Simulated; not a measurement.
# Ge2Al2Sr3, PBE: a self-consistent calculation at fixed positions

Program: an electronic-structure code (development build), plane waves with its own PAW datasets. The cell is a known structure type with other elements put in, at an estimated volume. It was generated, and needn't be a real material.

## Input

Lengths are in Å, energies in eV and positions fractional. Keys for the starting density, mixing and convergence are left out.

```yaml
crystal:
  lattice:
    - [0.0, 0.0, 4.74851]
    - [4.28845, 0.0, 0.0]
    - [2.144225, 9.506144, -2.374255]
  atoms:
    - { symbol: Ge, position: [0.3584, 0.6416, 0.7168] }
    - { symbol: Ge, position: [0.6416, 0.3584, 0.2832] }
    - { symbol: Al, position: [0.4351, 0.0649, 0.8702] }
    - { symbol: Al, position: [0.5649, 0.9351, 0.1298] }
    - { symbol: Sr, position: [0.0, 0.5, 0.0] }
    - { symbol: Sr, position: [0.1832, 0.8168, 0.3664] }
    - { symbol: Sr, position: [0.8168, 0.1832, 0.6336] }
kpoints:
  mp_grid: { grid: [4, 4, 2], shift: [0.0, 0.5, 0.5] }
magnetization:
  spin_polarized: false
scf:
  occupations: { method: fermi_dirac }
  lower_state_search: "off"
hamiltonian:
  pseudopotentials: { kind: paw }
  xc: pbe
basis:
  ecutwfc: 420
```

## Result

- Free energy: -20301.2158 eV per cell, -2900.1737 eV per atom (its zero depends on the PAW datasets)
- Energy extrapolated to zero smearing: -20301.1772 eV per cell
- Valence electrons: 64
- k-points at the start of the run: 16
- Spin: not polarised

Electrons near each atom are the smooth valence density's integral over a sphere (radii in Å: Ge 1.40, Al 1.40, Sr 1.40). The spheres may overlap, only waves up to 11 Å⁻¹ are summed, and the values aren't ionic charges.

| Atom | Electrons |
|---|---|
| Ge 1 | 12.96 |
| Ge 2 | 12.96 |
| Al 3 | 2.16 |
| Al 4 | 2.16 |
| Sr 5 | 8.05 |
| Sr 6 | 8.04 |
| Sr 7 | 8.04 |

Long-wave Fourier components of the smooth valence density, as its integral over the cell times exp(-iG·r), in electrons:

| h k l | d, Å | Re | Im |
|---|---|---|---|
| 0 0 1 | 9.506 | -4.99 | 0.00 |
| 0 0 2 | 4.753 | -16.6 | 0.00 |
| 1 0 0 | 4.607 | -5.29 | 0.00 |
| 1 0 -1 | 4.607 | -5.29 | 0.00 |
| 0 1 0 | 4.183 | -13.1 | 0.00 |
| 0 1 1 | 4.183 | -13.1 | 0.00 |
| 1 0 1 | 3.800 | 13.5 | 0.00 |
| 1 0 -2 | 3.800 | 13.5 | 0.00 |
| 0 1 2 | 3.552 | 3.78 | 0.00 |
| 0 1 -1 | 3.552 | 3.78 | 0.00 |
| 1 1 0 | 3.183 | 23.8 | 0.00 |
| 1 -1 -1 | 3.183 | 23.8 | 0.00 |
| 0 0 3 | 3.169 | 24.0 | 0.00 |
| 1 1 1 | 3.018 | -15.7 | 0.00 |

This state isn't known to be the ground state.
